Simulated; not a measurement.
# CH4, BLYP: a self-consistent calculation at fixed positions

Program: an electronic-structure code (development build), plane waves with its own PAW datasets. The system is an isolated atom, molecule or cluster in a periodic box.

## Input

Lengths are in Å, energies in eV and positions fractional. Keys for the starting density, mixing and convergence are left out.

```yaml
crystal:
  lattice:
    - [9.419701, 0.0, 0.0]
    - [0.0, 9.535446, 0.0]
    - [0.0, 0.0, 9.514199]
  atoms:
    - { symbol: C, position: [0.523771803, 0.476826698, 0.517629974] }
    - { symbol: H, position: [0.533774234, 0.58814949, 0.550272523] }
    - { symbol: H, position: [0.583088861, 0.41185051, 0.587229778] }
    - { symbol: H, position: [0.565318224, 0.466387751, 0.412770222] }
    - { symbol: H, position: [0.416911139, 0.447477324, 0.515597443] }
kpoints:
  mp_grid: { grid: [1, 1, 1], shift: [0.0, 0.0, 0.0] }
magnetization:
  spin_polarized: false
scf:
  occupations: { method: fermi_dirac }
  lower_state_search: "off"
hamiltonian:
  pseudopotentials: { kind: paw }
  xc: blyp
basis:
  ecutwfc: 420
```

## Result

- Free energy: -316.6816 eV per cell, -63.3363 eV per atom (its zero depends on the PAW datasets)
- Energy extrapolated to zero smearing: -316.6816 eV per cell
- Valence electrons: 8
- k-points at the start of the run: 1
- Spin: not polarised

Electrons near each atom are the smooth valence density's integral over a sphere (radii in Å: C 1.06, H 0.66). The spheres may overlap, only waves up to 11 Å⁻¹ are summed, and the values aren't ionic charges.

| Atom | Electrons |
|---|---|
| C 1 | 4.66 |
| H 2 | 0.85 |
| H 3 | 0.91 |
| H 4 | 0.89 |
| H 5 | 0.93 |

Long-wave Fourier components of the smooth valence density, as its integral over the cell times exp(-iG·r), in electrons:

| h k l | d, Å | Re | Im |
|---|---|---|---|
| 0 1 0 | 9.535 | -7.23 | -1.06 |
| 0 0 1 | 9.514 | -7.27 | 0.81 |
| 1 0 0 | 9.420 | -7.22 | 1.14 |
| 0 1 1 | 6.735 | 6.68 | 0.26 |
| 0 1 -1 | 6.735 | 6.50 | 1.60 |
| 1 1 0 | 6.701 | 6.69 | -0.11 |
| 1 -1 0 | 6.701 | 6.40 | -1.91 |
| 1 0 1 | 6.694 | 6.46 | -1.70 |
| 1 0 -1 | 6.694 | 6.70 | -0.24 |
| 1 1 1 | 5.479 | -6.06 | 0.70 |
| 1 1 -1 | 5.479 | -6.10 | -0.58 |
| 1 -1 1 | 5.479 | -5.73 | 2.22 |
| 1 -1 -1 | 5.479 | -6.02 | 1.10 |
| 0 2 0 | 4.768 | 5.34 | 1.77 |

This state isn't known to be the ground state.
